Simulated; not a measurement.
# Cu2Sc2O4, r2SCAN: a self-consistent calculation at fixed positions

Program: an electronic-structure code (development build), plane waves with its own PAW datasets. The cell matches entry 4000159 of the Crystallography Open Database, at 0.986 times its volume per atom.

## Input

Lengths are in Å, energies in eV and positions fractional. Keys for the starting density, mixing and convergence are left out.

```yaml
crystal:
  lattice:
    - [3.20149616, 0.0, 0.0]
    - [-1.60074808, 2.77257292, 0.0]
    - [0.0, 0.0, 11.35414337]
  atoms:
    - { symbol: Cu, position: [0.3333, 0.6667, 0.25] }
    - { symbol: Cu, position: [0.6666, 0.3333, 0.75] }
    - { symbol: Sc, position: [0.0, 0.0, 0.0] }
    - { symbol: Sc, position: [0.0, 0.0, 0.5] }
    - { symbol: O, position: [0.3333, 0.6667, 0.08945] }
    - { symbol: O, position: [0.6666, 0.3333, 0.58945] }
    - { symbol: O, position: [0.3333, 0.6667, 0.41055] }
    - { symbol: O, position: [0.6667, 0.3334, 0.91055] }
kpoints:
  mp_grid: { grid: [6, 6, 2], shift: [0.0, 0.0, 0.0] }
magnetization:
  spin_polarized: false
scf:
  occupations: { method: fermi_dirac, width: 0.0153 }
  lower_state_search: "off"
hamiltonian:
  pseudopotentials: { kind: paw }
  xc: r2scan
basis:
  ecutwfc: 500
```

## Result

- Free energy: -19828.3587 eV per cell, -2478.5448 eV per atom (its zero depends on the PAW datasets)
- Energy extrapolated to zero smearing: -19828.3587 eV per cell
- Valence electrons: 84
- k-points at the start of the run: 40
- Spin: not polarised

Electrons near each atom are the smooth valence density's integral over a sphere (radii in Å: Cu 1.40, Sc 1.40, O 0.95). The spheres may overlap, only waves up to 11 Å⁻¹ are summed, and the values aren't ionic charges.

| Atom | Electrons |
|---|---|
| Cu 1 | 19.06 |
| Cu 2 | 19.06 |
| Sc 3 | 9.99 |
| Sc 4 | 9.99 |
| O 5 | 5.83 |
| O 6 | 5.83 |
| O 7 | 5.83 |
| O 8 | 5.83 |

Long-wave Fourier components of the smooth valence density, as its integral over the cell times exp(-iG·r), in electrons:

| h k l | d, Å | Re | Im |
|---|---|---|---|
| 0 0 2 | 5.677 | -7.13 | 0.00 |
| 0 0 4 | 2.838 | 29.6 | 0.00 |
| 1 0 0 | 2.773 | -10.9 | -0.01 |
| 1 -1 0 | 2.773 | -10.9 | -0.01 |
| 0 1 0 | 2.773 | -10.9 | 0.00 |
| 1 0 1 | 2.693 | -31.6 | -0.01 |
| 1 0 -1 | 2.693 | 31.6 | 0.01 |
| 1 -1 1 | 2.693 | 31.6 | 0.01 |
| 1 -1 -1 | 2.693 | -31.6 | -0.01 |
| 0 1 1 | 2.693 | 31.6 | 0.00 |
| 0 1 -1 | 2.693 | -31.6 | 0.00 |
| 1 0 2 | 2.491 | 20.4 | 0.01 |
| 1 0 -2 | 2.491 | 20.4 | 0.00 |
| 1 -1 2 | 2.491 | 20.4 | 0.00 |

This state isn't known to be the ground state.
